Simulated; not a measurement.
# C2MnGeTe4, PBE: a self-consistent calculation at fixed positions

Program: an electronic-structure code (development build), plane waves with its own PAW datasets. The cell is a known structure type with other elements put in, at an estimated volume. It was generated, and needn't be a real material.

## Input

Lengths are in Å, energies in eV and positions fractional. Keys for the starting density, mixing and convergence are left out.

```yaml
crystal:
  lattice:
    - [-3.916724, 3.916724, 3.247071]
    - [3.916724, -3.916724, 3.247071]
    - [3.916724, 3.916724, -3.247071]
  atoms:
    - { symbol: C, position: [0.5, 0.0, 0.5] }
    - { symbol: C, position: [0.0, 0.5, 0.5] }
    - { symbol: Mn, position: [0.5, 0.5, 0.0] }
    - { symbol: Ge, position: [0.0, 0.0, 0.0] }
    - { symbol: Te, position: [0.40448, 0.40448, 0.34576] }
    - { symbol: Te, position: [0.59552, 0.94128, 0.0] }
    - { symbol: Te, position: [0.05872, 0.05872, 0.65424] }
    - { symbol: Te, position: [0.94128, 0.59552, 0.0] }
kpoints:
  mp_grid: { grid: [4, 4, 3], shift: [0.5, 0.5, 0.0] }
magnetization:
  spin_polarized: false
scf:
  occupations: { method: fermi_dirac }
  lower_state_search: "off"
hamiltonian:
  pseudopotentials: { kind: paw }
  xc: pbe
basis:
  ecutwfc: 420
```

## Result

- Free energy: -36600.2283 eV per cell, -4575.0285 eV per atom (its zero depends on the PAW datasets)
- Energy extrapolated to zero smearing: -36600.0515 eV per cell
- Valence electrons: 101
- k-points at the start of the run: 16
- Spin: not polarised

Electrons near each atom are the smooth valence density's integral over a sphere (radii in Å: C 1.06, Mn 1.40, Ge 1.40, Te 1.40). The spheres may overlap, only waves up to 11 Å⁻¹ are summed, and the values aren't ionic charges.

| Atom | Electrons |
|---|---|
| C 1 | 2.91 |
| C 2 | 2.91 |
| Mn 3 | 14.43 |
| Ge 4 | 13.47 |
| Te 5 | 14.09 |
| Te 6 | 14.09 |
| Te 7 | 14.09 |
| Te 8 | 14.09 |

Long-wave Fourier components of the smooth valence density, as its integral over the cell times exp(-iG·r), in electrons:

| h k l | d, Å | Re | Im |
|---|---|---|---|
| 0 0 1 | 5.539 | 30.3 | 0.00 |
| 1 -1 0 | 5.539 | 30.3 | 0.00 |
| 0 1 0 | 5.000 | 1.70 | 0.00 |
| 0 1 -1 | 5.000 | 1.70 | 0.00 |
| 1 0 0 | 5.000 | 1.70 | 0.00 |
| 1 0 -1 | 5.000 | 1.70 | 0.00 |
| 1 -1 1 | 3.917 | 2.83 | 0.00 |
| 1 -1 -1 | 3.917 | 2.83 | 0.00 |
| 1 1 -1 | 3.247 | -13.3 | 0.00 |
| 0 1 1 | 3.083 | -1.92 | 27.8 |
| 0 1 -2 | 3.083 | -1.92 | 27.8 |
| 1 0 1 | 3.083 | -1.92 | 27.8 |
| 1 -2 1 | 3.083 | -1.92 | 27.8 |
| 1 0 -2 | 3.083 | -1.92 | 27.8 |

This state isn't known to be the ground state.
